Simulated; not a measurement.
# H8Th4, a composed functional: a self-consistent calculation at fixed positions

Program: an electronic-structure code (development build), plane waves with its own PAW datasets. The cell is a known structure type with other elements put in, at an estimated volume. It was generated, and needn't be a real material.

## Input

Lengths are in Å, energies in eV and positions fractional. Keys for the starting density, mixing and convergence are left out.

```yaml
crystal:
  lattice:
    - [5.153146, 0.0, 0.0]
    - [-2.576573, 4.462759, 0.0]
    - [0.0, 0.0, 8.120022]
  atoms:
    - { symbol: H, position: [0.0, 0.0, 0.0] }
    - { symbol: H, position: [0.0, 0.0, 0.5] }
    - { symbol: Th, position: [0.3333, 0.6667, 0.063] }
    - { symbol: Th, position: [0.6666, 0.3333, 0.563] }
    - { symbol: Th, position: [0.3333, 0.6667, 0.437] }
    - { symbol: Th, position: [0.6667, 0.3334, 0.937] }
    - { symbol: H, position: [0.833, 0.666, 0.25] }
    - { symbol: H, position: [0.167, 0.833, 0.75] }
    - { symbol: H, position: [0.334, 0.167, 0.25] }
    - { symbol: H, position: [0.167, 0.334, 0.75] }
    - { symbol: H, position: [0.833, 0.167, 0.25] }
    - { symbol: H, position: [0.666, 0.833, 0.75] }
kpoints:
  mp_grid: { grid: [4, 4, 3], shift: [0.0, 0.0, 0.5] }
magnetization:
  spin_polarized: false
scf:
  occupations: { method: fermi_dirac }
  lower_state_search: "off"
hamiltonian:
  pseudopotentials: { kind: paw }
  xc: { exchange: { pbe: 0.23, slater: 0.77 }, correlation: pbe }
basis:
  ecutwfc: 420
```

## Result

- Free energy: -51608.1992 eV per cell, -4300.6833 eV per atom (its zero depends on the PAW datasets)
- Energy extrapolated to zero smearing: -51607.9957 eV per cell
- Valence electrons: 56
- k-points at the start of the run: 17
- Spin: not polarised

Electrons near each atom are the smooth valence density's integral over a sphere (radii in Å: H 0.66, Th 1.40). The spheres may overlap, only waves up to 11 Å⁻¹ are summed, and the values aren't ionic charges.

| Atom | Electrons |
|---|---|
| H 1 | 0.47 |
| H 2 | 0.47 |
| Th 3 | 8.69 |
| Th 4 | 8.69 |
| Th 5 | 8.69 |
| Th 6 | 8.69 |
| H 7 | 0.47 |
| H 8 | 0.47 |
| H 9 | 0.47 |
| H 10 | 0.47 |
| H 11 | 0.47 |
| H 12 | 0.47 |

Long-wave Fourier components of the smooth valence density, as its integral over the cell times exp(-iG·r), in electrons:

| h k l | d, Å | Re | Im |
|---|---|---|---|
| 0 1 0 | 4.463 | -11.3 | 0.00 |
| 1 0 0 | 4.463 | -11.3 | 0.00 |
| 1 -1 0 | 4.463 | -11.3 | 0.00 |
| 0 0 2 | 4.060 | 14.1 | 0.00 |
| 0 1 1 | 3.911 | 6.54 | 0.00 |
| 0 1 -1 | 3.911 | -6.55 | 0.00 |
| 1 0 1 | 3.911 | -6.54 | 0.00 |
| 1 0 -1 | 3.911 | 6.55 | 0.00 |
| 1 -1 1 | 3.911 | 6.55 | 0.00 |
| 1 -1 -1 | 3.911 | -6.55 | 0.00 |
| 0 1 2 | 3.003 | -4.66 | 0.00 |
| 0 1 -2 | 3.003 | -4.66 | 0.00 |
| 1 0 2 | 3.003 | -4.66 | 0.00 |
| 1 0 -2 | 3.003 | -4.66 | 0.00 |

This state isn't known to be the ground state.
